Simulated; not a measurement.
# TeO6I2Sn, a composed functional: a self-consistent calculation at fixed positions

Program: an electronic-structure code (development build), plane waves with its own PAW datasets. The cell is a known structure type with other elements put in, at an estimated volume. It was generated, and needn't be a real material.

## Input

Lengths are in Å, energies in eV and positions fractional. Keys for the starting density, mixing and convergence are left out.

```yaml
crystal:
  lattice:
    - [2.956433, 5.120691, 0.0]
    - [-2.956433, 5.120691, 0.0]
    - [-2.956433, 1.706893, 6.68872]
  atoms:
    - { symbol: Te, position: [0.0, 0.0, 0.0] }
    - { symbol: O, position: [0.46, 0.213, 0.738] }
    - { symbol: O, position: [0.327, 0.722, 0.738] }
    - { symbol: O, position: [0.951, 0.589, 0.738] }
    - { symbol: O, position: [0.54, 0.787, 0.262] }
    - { symbol: O, position: [0.673, 0.278, 0.262] }
    - { symbol: O, position: [0.049, 0.411, 0.262] }
    - { symbol: I, position: [0.262, 0.476, 0.786] }
    - { symbol: I, position: [0.738, 0.524, 0.214] }
    - { symbol: Sn, position: [0.5, 0.0, 0.5] }
kpoints:
  mp_grid: { grid: [4, 4, 3], shift: [0.0, 0.0, 0.0] }
magnetization:
  spin_polarized: false
scf:
  occupations: { method: fermi_dirac, width: 0.1032 }
  lower_state_search: "off"
hamiltonian:
  pseudopotentials: { kind: paw }
  xc:
    exchange: { pbe: { weight: 1.0, kappa: 1.103, mu: 0.1778 } }
    correlation: pbe
basis:
  ecutwfc: 420
```

## Result

- Free energy: -31256.3033 eV per cell, -3125.6303 eV per atom (its zero depends on the PAW datasets)
- Energy extrapolated to zero smearing: -31256.1435 eV per cell
- Valence electrons: 100
- k-points at the start of the run: 26
- Spin: not polarised

Electrons near each atom are the smooth valence density's integral over a sphere (radii in Å: Te 1.40, O 0.95, I 1.40, Sn 1.40). The spheres may overlap, only waves up to 11 Å⁻¹ are summed, and the values aren't ionic charges.

| Atom | Electrons |
|---|---|
| Te 1 | 13.94 |
| O 2 | 6.00 |
| O 3 | 6.00 |
| O 4 | 6.00 |
| O 5 | 6.00 |
| O 6 | 6.00 |
| O 7 | 6.00 |
| I 8 | 18.42 |
| I 9 | 18.42 |
| Sn 10 | 11.89 |

Long-wave Fourier components of the smooth valence density, as its integral over the cell times exp(-iG·r), in electrons:

| h k l | d, Å | Re | Im |
|---|---|---|---|
| 0 0 1 | 6.689 | 6.34 | 0.00 |
| 0 1 1 | 4.962 | -5.40 | 0.00 |
| 1 0 0 | 4.962 | -5.40 | 0.00 |
| 1 1 0 | 4.962 | -5.40 | 0.00 |
| 0 1 0 | 4.561 | -10.9 | 0.00 |
| 1 0 -1 | 4.561 | -10.9 | 0.00 |
| 1 1 1 | 4.561 | -10.9 | 0.00 |
| 1 0 1 | 3.583 | 49.9 | 0.00 |
| 1 1 -1 | 3.583 | 49.9 | 0.00 |
| 0 1 2 | 3.583 | 49.9 | 0.00 |
| 0 0 2 | 3.344 | -28.5 | 0.00 |
| 0 1 -1 | 3.159 | -0.98 | 0.00 |
| 1 0 -2 | 3.159 | -0.98 | 0.00 |
| 1 1 2 | 3.159 | -0.98 | 0.00 |

This state isn't known to be the ground state.
